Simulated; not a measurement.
# Zn12Y4, PBE: a self-consistent calculation at fixed positions

Program: an electronic-structure code (development build), plane waves with its own PAW datasets. The cell matches entry 2106397 of the Crystallography Open Database, at 1.005 times its volume per atom.

## Input

Lengths are in Å, energies in eV and positions fractional. Keys for the starting density, mixing and convergence are left out.

```yaml
crystal:
  lattice:
    - [6.701615, 0.0, 0.0]
    - [0.0, 4.412648, 0.0]
    - [0.0, 0.0, 10.128555]
  atoms:
    - { symbol: Zn, position: [0.2152, 0.25, 0.0499] }
    - { symbol: Zn, position: [0.2848, 0.75, 0.5499] }
    - { symbol: Zn, position: [0.7152, 0.25, 0.4501] }
    - { symbol: Zn, position: [0.7848, 0.75, 0.9501] }
    - { symbol: Zn, position: [0.5362, 0.25, 0.8956] }
    - { symbol: Zn, position: [0.9638, 0.75, 0.3956] }
    - { symbol: Zn, position: [0.0362, 0.25, 0.6044] }
    - { symbol: Zn, position: [0.4638, 0.75, 0.1044] }
    - { symbol: "Y", position: [0.2773, 0.25, 0.3387] }
    - { symbol: "Y", position: [0.2227, 0.75, 0.8387] }
    - { symbol: "Y", position: [0.7773, 0.25, 0.1613] }
    - { symbol: "Y", position: [0.7227, 0.75, 0.6613] }
    - { symbol: Zn, position: [0.9162, 0.25, 0.8549] }
    - { symbol: Zn, position: [0.5838, 0.75, 0.3549] }
    - { symbol: Zn, position: [0.4162, 0.25, 0.6451] }
    - { symbol: Zn, position: [0.0838, 0.75, 0.1451] }
kpoints:
  mp_grid: { grid: [3, 4, 2], shift: [0.5, 0.0, 0.0] }
magnetization:
  spin_polarized: false
scf:
  occupations: { method: fermi_dirac }
  lower_state_search: "off"
hamiltonian:
  pseudopotentials: { kind: paw }
  xc: pbe
basis:
  ecutwfc: 420
```

## Result

- Free energy: -55228.9836 eV per cell, -3451.8115 eV per atom (its zero depends on the PAW datasets)
- Energy extrapolated to zero smearing: -55228.8409 eV per cell
- Valence electrons: 188
- k-points at the start of the run: 12
- Spin: not polarised

Electrons near each atom are the smooth valence density's integral over a sphere (radii in Å: Zn 1.40, Y 1.40). The spheres may overlap, only waves up to 11 Å⁻¹ are summed, and the values aren't ionic charges.

| Atom | Electrons |
|---|---|
| Zn 1 | 11.39 |
| Zn 2 | 11.39 |
| Zn 3 | 11.39 |
| Zn 4 | 11.39 |
| Zn 5 | 11.27 |
| Zn 6 | 11.27 |
| Zn 7 | 11.27 |
| Zn 8 | 11.27 |
| Y 9 | 8.87 |
| Y 10 | 8.87 |
| Y 11 | 8.87 |
| Y 12 | 8.87 |
| Zn 13 | 11.40 |
| Zn 14 | 11.40 |
| Zn 15 | 11.40 |
| Zn 16 | 11.40 |

Long-wave Fourier components of the smooth valence density, as its integral over the cell times exp(-iG·r), in electrons:

| h k l | d, Å | Re | Im |
|---|---|---|---|
| 1 0 1 | 5.589 | 1.61 | 0.00 |
| 1 0 -1 | 5.589 | 1.61 | 0.00 |
| 0 0 2 | 5.064 | 19.7 | 0.00 |
| 0 1 1 | 4.045 | 18.8 | 0.00 |
| 0 1 -1 | 4.045 | -18.8 | 0.00 |
| 1 0 2 | 4.040 | -24.9 | 0.00 |
| 1 0 -2 | 4.040 | 24.9 | 0.00 |
| 1 1 1 | 3.463 | -3.56 | 0.00 |
| 1 1 -1 | 3.463 | -3.56 | 0.00 |
| 1 -1 1 | 3.463 | 3.56 | 0.00 |
| 1 -1 -1 | 3.463 | 3.56 | 0.00 |
| 2 0 0 | 3.351 | -4.68 | 0.00 |
| 2 0 1 | 3.181 | -13.0 | 0.00 |
| 2 0 -1 | 3.181 | 13.0 | 0.00 |

This state isn't known to be the ground state.
